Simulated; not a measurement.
# ReI6K2, a composed functional: a self-consistent calculation at fixed positions

Program: an electronic-structure code (development build), plane waves with its own PAW datasets. The cell is a known structure type with other elements put in, then strained and with its atoms displaced. It was generated, and needn't be a real material.

## Input

Lengths are in Å, energies in eV and positions fractional. Keys for the starting density, mixing and convergence are left out.

```yaml
crystal:
  lattice:
    - [-0.004092, 5.575727, 5.65586]
    - [5.480436, 0.044467, 5.607302]
    - [5.510215, 5.556948, 0.014687]
  atoms:
    - { symbol: Re, position: [0.036406, 0.02556, 0.991026] }
    - { symbol: I, position: [0.772248, 0.246673, 0.243914] }
    - { symbol: I, position: [0.242988, 0.751392, 0.25469] }
    - { symbol: I, position: [0.225337, 0.73084, 0.784479] }
    - { symbol: I, position: [0.715994, 0.238904, 0.786247] }
    - { symbol: I, position: [0.271665, 0.267202, 0.699058] }
    - { symbol: I, position: [0.792968, 0.792067, 0.187596] }
    - { symbol: K, position: [0.266441, 0.199571, 0.268448] }
    - { symbol: K, position: [0.694507, 0.796934, 0.731065] }
kpoints:
  mp_grid: { grid: [3, 3, 3], shift: [0.0, 0.5, 0.0] }
magnetization:
  spin_polarized: false
scf:
  occupations: { method: gaussian, width: 0.0123 }
  lower_state_search: "off"
hamiltonian:
  pseudopotentials: { kind: paw }
  xc: { exchange: rpbe, correlation: pbe }
basis:
  ecutwfc: 420
```

## Result

- Free energy: -59101.0737 eV per cell, -6566.7860 eV per atom (its zero depends on the PAW datasets)
- Energy extrapolated to zero smearing: -59101.0734 eV per cell
- Valence electrons: 135
- k-points at the start of the run: 14
- Spin: not polarised

Electrons near each atom are the smooth valence density's integral over a sphere (radii in Å: Re 1.40, I 1.40, K 1.40). The spheres may overlap, only waves up to 11 Å⁻¹ are summed, and the values aren't ionic charges.

| Atom | Electrons |
|---|---|
| Re 1 | 13.45 |
| I 2 | 15.14 |
| I 3 | 15.14 |
| I 4 | 15.12 |
| I 5 | 15.10 |
| I 6 | 15.12 |
| I 7 | 15.17 |
| K 8 | 7.79 |
| K 9 | 7.79 |

Long-wave Fourier components of the smooth valence density, as the integral over the cell of the density times exp(-iG·r), in electrons:

| h k l | d, Å | Re | Im |
|---|---|---|---|
| 1 0 0 | 6.441 | 13.1 | -3.94 |
| 1 1 1 | 6.435 | 13.2 | -4.04 |
| 0 0 1 | 6.413 | 18.9 | 0.42 |
| 0 1 0 | 6.367 | 19.3 | -2.46 |
| 1 1 0 | 5.624 | 27.2 | 10.9 |
| 1 0 1 | 5.544 | 26.8 | -1.82 |
| 0 1 1 | 5.497 | 26.2 | 1.08 |
| 2 1 1 | 3.971 | -3.76 | -0.85 |
| 1 0 -1 | 3.943 | 0.91 | 15.4 |
| 0 1 -1 | 3.926 | -0.04 | 10.5 |
| 1 2 1 | 3.919 | -2.93 | 2.07 |
| 1 1 2 | 3.913 | -3.82 | 11.4 |
| 1 -1 0 | 3.894 | -3.74 | -0.82 |
| 2 1 0 | 3.395 | 8.22 | -2.98 |

This state isn't known to be the ground state.
